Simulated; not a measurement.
# TaFe2O4Ag2Y2Si2, LDA +U: a self-consistent calculation at fixed positions

Program: an electronic-structure code (development build), plane waves with its own PAW datasets. The cell is a stack of two films. It was generated, and needn't be a real material.

## Input

Lengths are in Å, energies in eV and positions fractional. Keys for the starting density, mixing and convergence are left out.

```yaml
crystal:
  lattice:
    - [3.633675, 0.040203, 0.015197]
    - [-1.851653, -3.337602, 0.023153]
    - [0.065925, -0.154037, 16.887776]
  atoms:
    - { symbol: Ta, position: [0.941292, 0.919187, 0.281228] }
    - { symbol: Fe, position: [0.275891, 0.57138, 0.151766] }
    - { symbol: Fe, position: [0.931186, 0.882761, 0.044035] }
    - { symbol: O, position: [0.238393, 0.553196, 0.24043] }
    - { symbol: O, position: [0.623452, 0.252802, 0.326698] }
    - { symbol: O, position: [0.263498, 0.555139, 0.053547] }
    - { symbol: O, position: [0.909018, 0.880684, 0.140324] }
    - { symbol: Ag, position: [0.694888, 0.815926, 0.757433] }
    - { symbol: Ag, position: [0.350058, 0.176751, 0.465015] }
    - { symbol: "Y", position: [0.020043, 0.499472, 0.609501] }
    - { symbol: "Y", position: [0.047967, 0.499006, 0.910394] }
    - { symbol: Si, position: [0.672692, 0.839908, 0.465042] }
    - { symbol: Si, position: [0.391131, 0.189445, 0.75963] }
kpoints:
  mp_grid: { grid: [6, 5, 1], shift: [0.5, 0.0, 0.0] }
magnetization:
  spin_polarized: false
scf:
  occupations: { method: methfessel_paxton, width: 0.1597 }
  lower_state_search: "off"
hamiltonian:
  pseudopotentials: { kind: paw }
  xc: lda
  hubbard: { projectors: atomic, sites: [{ species: Fe, l: d, u_eff: 1.38 }] }
total_charge: -2
basis:
  ecutwfc: 420
```

## Result

- Free energy: -44332.9270 eV per cell, -3410.2252 eV per atom (its zero depends on the PAW datasets)
- Energy extrapolated to zero smearing: -44332.9233 eV per cell
- Valence electrons: 139
- k-points at the start of the run: 15
- Spin: not polarised

Electrons near each atom are the smooth valence density's integral over a sphere (radii in Å: Ta 1.40, Fe 1.40, O 0.95, Ag 1.40, Y 1.40, Si 1.40). The spheres may overlap, only waves up to 11 Å⁻¹ are summed, and the values aren't ionic charges.

| Atom | Electrons |
|---|---|
| Ta 1 | 11.08 |
| Fe 2 | 18.42 |
| Fe 3 | 16.72 |
| O 4 | 6.08 |
| O 5 | 5.60 |
| O 6 | 5.75 |
| O 7 | 5.80 |
| Ag 8 | 18.94 |
| Ag 9 | 18.89 |
| Y 10 | 8.96 |
| Y 11 | 8.95 |
| Si 12 | 4.38 |
| Si 13 | 4.44 |

Eigenvalues of the Hubbard occupation matrices (for one spin):

- Fe 2 3d: 0.56 0.72 0.74 0.79 0.86
- Fe 3 3d: 0.49 0.67 0.76 0.83 0.88

Long-wave Fourier components of the smooth valence density, as its integral over the cell times exp(-iG·r), in electrons:

| h k l | d, Å | Re | Im |
|---|---|---|---|
| 0 0 1 | 16.885 | 8.72 | -17.2 |
| 0 0 2 | 8.443 | -4.26 | -12.7 |
| 0 0 3 | 5.628 | -10.9 | -22.4 |
| 0 0 4 | 4.221 | 18.3 | -3.59 |
| 0 0 5 | 3.377 | -10.0 | -3.50 |
| 0 1 0 | 3.317 | 0.00 | 18.5 |
| 0 1 1 | 3.266 | -10.8 | 28.1 |
| 0 1 -1 | 3.243 | -4.48 | 25.4 |
| 1 -1 0 | 3.216 | 19.1 | 11.1 |
| 1 -1 -1 | 3.160 | 6.45 | 23.5 |
| 1 -1 1 | 3.158 | 2.39 | 16.7 |
| 1 0 0 | 3.158 | 12.8 | -7.85 |
| 1 0 1 | 3.113 | 0.32 | -3.22 |
| 0 1 2 | 3.107 | 21.5 | -5.20 |

This state isn't known to be the ground state.
